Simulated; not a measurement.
# Eu2O2Cl2, Hartree-Fock: a self-consistent calculation at fixed positions

Program: an electronic-structure code (development build), plane waves with its own PAW datasets. The cell is a known structure type with other elements put in, at an estimated volume. It was generated, and needn't be a real material.

## Input

Lengths are in Å, energies in eV and positions fractional. Keys for the starting density, mixing and convergence are left out.

```yaml
crystal:
  lattice:
    - [3.803937, 0.0, 0.0]
    - [0.0, 3.803937, 0.0]
    - [0.0, 0.0, 7.769763]
  atoms:
    - { symbol: Eu, position: [0.0, 0.5, 0.145], spin: 4.9 }
    - { symbol: Eu, position: [0.5, 0.0, 0.855], spin: -4.9 }
    - { symbol: O, position: [0.0, 0.0, 0.0] }
    - { symbol: O, position: [0.5, 0.5, 0.0] }
    - { symbol: Cl, position: [0.0, 0.5, 0.66] }
    - { symbol: Cl, position: [0.5, 0.0, 0.34] }
  symmetry: { detect: false, time_reversal: true }
kpoints:
  mp_grid: { grid: [3, 3, 1], shift: [0, 0, 0] }
magnetization:
  spin_polarized: true
scf:
  occupations: { method: cold, width: 0.0145 }
hamiltonian:
  pseudopotentials: { kind: paw }
  xc: hf
basis:
  ecutwfc: 420
```

## Result

The hybrid ran on the mesh above. Its free energy and density were then corrected to a 5×5×3 mesh, by adding the change that a PBE run showed between the two meshes.

- Free energy: -20610.7596 eV per cell, -3435.1266 eV per atom (its zero depends on the PAW datasets)
- Valence electrons: 60
- k-points at the start of the run: 5
- Spin: collinear
- Total spin moment of the cell: about 0.0 μB

Electrons near each atom are the smooth valence density's integral over a sphere (radii in Å: Eu 1.40, O 0.95, Cl 1.28). The spheres may overlap, only waves up to 11 Å⁻¹ are summed, and the values aren't ionic charges. The spin moments are the program's own, from other spheres that don't overlap.

| Atom | Electrons | Spin moment, μB |
|---|---|---|
| Eu 1 | 14.67 | 5.91 |
| Eu 2 | 14.66 | -5.91 |
| O 3 | 6.00 | 0.00 |
| O 4 | 6.00 | 0.00 |
| Cl 5 | 6.31 | 0.01 |
| Cl 6 | 6.31 | -0.01 |

Long-wave Fourier components of the smooth valence density, as its integral over the cell times exp(-iG·r), in electrons:

| h k l | d, Å | Re | Im |
|---|---|---|---|
| 0 0 1 | 7.770 | 23.4 | 0.00 |
| 0 0 2 | 3.885 | 0.99 | 0.00 |
| 0 1 1 | 3.417 | 0.02 | 9.46 |
| 0 1 -1 | 3.417 | -0.01 | -9.46 |
| 1 0 1 | 3.417 | -0.03 | -9.45 |
| 1 0 -1 | 3.417 | 0.04 | 9.45 |
| 0 1 2 | 2.718 | 0.00 | 22.3 |
| 0 1 -2 | 2.718 | 0.00 | -22.3 |
| 1 0 2 | 2.718 | 0.01 | -22.3 |
| 1 0 -2 | 2.718 | -0.01 | 22.3 |
| 1 1 0 | 2.690 | -14.3 | 0.03 |
| 1 -1 0 | 2.690 | -14.3 | 0.01 |
| 0 0 3 | 2.590 | -1.30 | 0.00 |
| 1 1 1 | 2.542 | 1.25 | -0.03 |

This state isn't known to be the ground state.
